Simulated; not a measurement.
# Te4Au4Rb4, PBE: a self-consistent calculation at fixed positions

Program: an electronic-structure code (development build), plane waves with its own PAW datasets. The cell is strained, with displaced atoms. It was generated, and needn't be a real material.

## Input

Lengths are in Å, energies in eV and positions fractional. Keys for the starting density, mixing and convergence are left out.

```yaml
crystal:
  lattice:
    - [5.882282, 5.077603, -0.023877]
    - [-6.06828, 5.295028, 0.12771]
    - [-0.091997, 0.073662, 6.77806]
  atoms:
    - { symbol: Te, position: [0.624977, 0.374449, 0.296938] }
    - { symbol: Te, position: [0.126681, 0.879561, 0.298111] }
    - { symbol: Te, position: [0.874493, 0.128731, 0.693226] }
    - { symbol: Te, position: [0.371498, 0.628947, 0.707684] }
    - { symbol: Au, position: [0.997522, 0.998024, 0.995245] }
    - { symbol: Au, position: [0.497067, 0.499325, 0.996263] }
    - { symbol: Au, position: [0.747616, 0.250668, 0.001958] }
    - { symbol: Au, position: [0.25077, 0.746859, 0.997494] }
    - { symbol: Rb, position: [0.371666, 0.12304, 0.714653] }
    - { symbol: Rb, position: [0.877247, 0.629431, 0.707395] }
    - { symbol: Rb, position: [0.124943, 0.374429, 0.298599] }
    - { symbol: Rb, position: [0.623431, 0.877671, 0.288517] }
kpoints:
  mp_grid: { grid: [3, 3, 3], shift: [0.5, 0.0, 0.5] }
magnetization:
  spin_polarized: false
scf:
  occupations: { method: fermi_dirac }
  lower_state_search: "off"
hamiltonian:
  pseudopotentials: { kind: paw }
  xc: pbe
basis:
  ecutwfc: 420
```

## Result

- Free energy: -93593.8592 eV per cell, -7799.4883 eV per atom (its zero depends on the PAW datasets)
- Energy extrapolated to zero smearing: -93593.8589 eV per cell
- Valence electrons: 176
- k-points at the start of the run: 14
- Spin: not polarised

Electrons near each atom are the smooth valence density's integral over a sphere (radii in Å: Te 1.40, Au 1.40, Rb 1.40). The spheres may overlap, only waves up to 11 Å⁻¹ are summed, and the values aren't ionic charges.

| Atom | Electrons |
|---|---|
| Te 1 | 14.30 |
| Te 2 | 14.27 |
| Te 3 | 14.26 |
| Te 4 | 14.36 |
| Au 5 | 18.00 |
| Au 6 | 18.05 |
| Au 7 | 17.95 |
| Au 8 | 18.00 |
| Rb 9 | 7.46 |
| Rb 10 | 7.45 |
| Rb 11 | 7.45 |
| Rb 12 | 7.45 |

Long-wave Fourier components of the smooth valence density, as the integral over the cell of the density times exp(-iG·r), in electrons:

| h k l | d, Å | Re | Im |
|---|---|---|---|
| 0 1 0 | 7.970 | 0.27 | -0.08 |
| 1 0 0 | 7.693 | -0.11 | -0.59 |
| 0 0 1 | 6.775 | 44.0 | 0.95 |
| 1 -1 0 | 5.971 | -0.82 | 0.35 |
| 0 1 1 | 5.247 | -2.09 | 0.69 |
| 1 1 0 | 5.183 | 90.1 | 0.54 |
| 1 0 -1 | 5.089 | -2.74 | -0.94 |
| 0 1 -1 | 5.081 | 0.26 | 1.35 |
| 1 0 1 | 5.081 | -0.68 | -0.21 |
| 1 -1 -1 | 4.538 | 24.1 | -0.27 |
| 1 -1 1 | 4.424 | -23.5 | -0.29 |
| 1 1 1 | 4.157 | 49.9 | 1.95 |
| 1 1 -1 | 4.077 | 49.7 | 0.65 |
| 0 2 0 | 3.985 | -0.56 | 0.05 |

This state isn't known to be the ground state.
